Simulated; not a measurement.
# V2Zr2Sb2, PBE: a self-consistent calculation at fixed positions

Program: an electronic-structure code (development build), plane waves with its own PAW datasets. The cell is a known structure type with other elements put in, then strained and with its atoms displaced. It was generated, and needn't be a real material.

## Input

Lengths are in Å, energies in eV and positions fractional. Keys for the starting density, mixing and convergence are left out.

```yaml
crystal:
  lattice:
    - [3.856398, 0.079815, 0.028238]
    - [0.079815, 3.971695, -0.124722]
    - [0.055116, -0.243436, 7.654928]
  atoms:
    - { symbol: V, position: [0.965021, 0.033898, 0.992658] }
    - { symbol: V, position: [0.49796, 0.43585, 0.988338] }
    - { symbol: Zr, position: [0.555149, 0.981555, 0.620474] }
    - { symbol: Zr, position: [0.989441, 0.498798, 0.359497] }
    - { symbol: Sb, position: [0.456658, 0.954604, 0.258566] }
    - { symbol: Sb, position: [0.980974, 0.512069, 0.737289] }
kpoints:
  mp_grid: { grid: [5, 5, 3], shift: [0.5, 0.0, 0.0] }
magnetization:
  spin_polarized: false
scf:
  occupations: { method: fermi_dirac }
  lower_state_search: "off"
hamiltonian:
  pseudopotentials: { kind: paw }
  xc: pbe
basis:
  ecutwfc: 420
```

## Result

- Free energy: -27163.1198 eV per cell, -4527.1866 eV per atom (its zero depends on the PAW datasets)
- Energy extrapolated to zero smearing: -27163.0407 eV per cell
- Valence electrons: 80
- k-points at the start of the run: 38
- Spin: not polarised

Electrons near each atom are the smooth valence density's integral over a sphere (radii in Å: V 1.40, Zr 1.40, Sb 1.40). The spheres may overlap, only waves up to 11 Å⁻¹ are summed, and the values aren't ionic charges.

| Atom | Electrons |
|---|---|
| V 1 | 12.23 |
| V 2 | 12.24 |
| Zr 3 | 10.15 |
| Zr 4 | 10.14 |
| Sb 5 | 13.49 |
| Sb 6 | 13.51 |

Long-wave Fourier components of the smooth valence density, as its integral over the cell times exp(-iG·r), in electrons:

| h k l | d, Å | Re | Im |
|---|---|---|---|
| 0 0 1 | 7.643 | 7.76 | 0.50 |
| 0 1 0 | 3.963 | 0.12 | -1.33 |
| 1 0 0 | 3.854 | 0.52 | 3.58 |
| 0 0 2 | 3.821 | -2.58 | 1.67 |
| 0 1 -1 | 3.613 | -1.65 | 3.08 |
| 1 0 1 | 3.464 | -5.37 | 9.24 |
| 0 1 1 | 3.430 | 2.03 | -15.8 |
| 1 0 -1 | 3.418 | 5.04 | -9.29 |
| 0 1 -2 | 2.843 | 1.01 | 1.10 |
| 1 1 0 | 2.822 | -11.2 | -0.70 |
| 1 0 2 | 2.736 | 0.10 | 10.3 |
| 1 -1 0 | 2.707 | -11.9 | 0.83 |
| 1 0 -2 | 2.691 | -3.26 | -4.35 |
| 1 1 -1 | 2.676 | 27.6 | 2.59 |

This state isn't known to be the ground state.
